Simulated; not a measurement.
# PrO3Ba, PBE: a self-consistent calculation at fixed positions

Program: an electronic-structure code (development build), plane waves with its own PAW datasets. The cell is a known structure type with other elements put in, at an estimated volume. It was generated, and needn't be a real material.

## Input

Lengths are in Å, energies in eV and positions fractional. Keys for the starting density, mixing and convergence are left out.

```yaml
crystal:
  lattice:
    - [4.43913831, 0.0, 0.0]
    - [0.0, 4.43913831, 0.0]
    - [0.0, 0.0, 4.43913831]
  atoms:
    - { symbol: Pr, position: [0.0, 0.0, 0.0], spin: 1.0 }
    - { symbol: O, position: [0.5, 0.0, 0.0] }
    - { symbol: O, position: [0.0, 0.5, 0.0] }
    - { symbol: O, position: [0.0, 0.0, 0.5] }
    - { symbol: Ba, position: [0.5, 0.5, 0.5] }
kpoints:
  mp_grid: { grid: [4, 4, 4], shift: [0.5, 0.5, 0.5] }
magnetization:
  spin_polarized: true
scf:
  occupations: { method: fermi_dirac, width: 0.0227 }
hamiltonian:
  pseudopotentials: { kind: paw }
  xc: pbe
basis:
  ecutwfc: 420
```

## Result

- Free energy: -14594.2175 eV per cell, -2918.8435 eV per atom (its zero depends on the PAW datasets)
- Energy extrapolated to zero smearing: -14594.2175 eV per cell
- Valence electrons: 41
- k-points at the start of the run: 4
- Spin: collinear
- Total spin moment of the cell: about 1.0 μB

Electrons near each atom are the smooth valence density's integral over a sphere (radii in Å: Pr 1.40, O 0.95, Ba 1.40). The spheres may overlap, only waves up to 11 Å⁻¹ are summed, and the values aren't ionic charges. The spin moments are the program's own, from other spheres that don't overlap.

| Atom | Electrons | Spin moment, μB |
|---|---|---|
| Pr 1 | 10.78 | 1.05 |
| O 2 | 5.64 | -0.05 |
| O 3 | 5.64 | -0.05 |
| O 4 | 5.64 | -0.05 |
| Ba 5 | 7.29 | 0.00 |

Long-wave Fourier components of the smooth valence density, as the integral over the cell of the density times exp(-iG·r), in electrons:

| h k l | d, Å | Re | Im |
|---|---|---|---|
| 0 0 1 | 4.439 | 8.12 | 0.00 |
| 0 1 0 | 4.439 | 8.12 | 0.00 |
| 1 0 0 | 4.439 | 8.12 | 0.00 |
| 0 1 1 | 3.139 | 4.97 | 0.00 |
| 0 1 -1 | 3.139 | 4.97 | 0.00 |
| 1 0 1 | 3.139 | 4.97 | 0.00 |
| 1 0 -1 | 3.139 | 4.97 | 0.00 |
| 1 1 0 | 3.139 | 4.97 | 0.00 |
| 1 -1 0 | 3.139 | 4.97 | 0.00 |
| 1 1 1 | 2.563 | -10.2 | 0.00 |
| 1 1 -1 | 2.563 | -10.2 | 0.00 |
| 1 -1 1 | 2.563 | -10.2 | 0.00 |
| 1 -1 -1 | 2.563 | -10.2 | 0.00 |
| 0 0 2 | 2.220 | 15.1 | 0.00 |

This state isn't known to be the ground state. An open f shell has many self-consistent states, and a run often ends in a higher one.
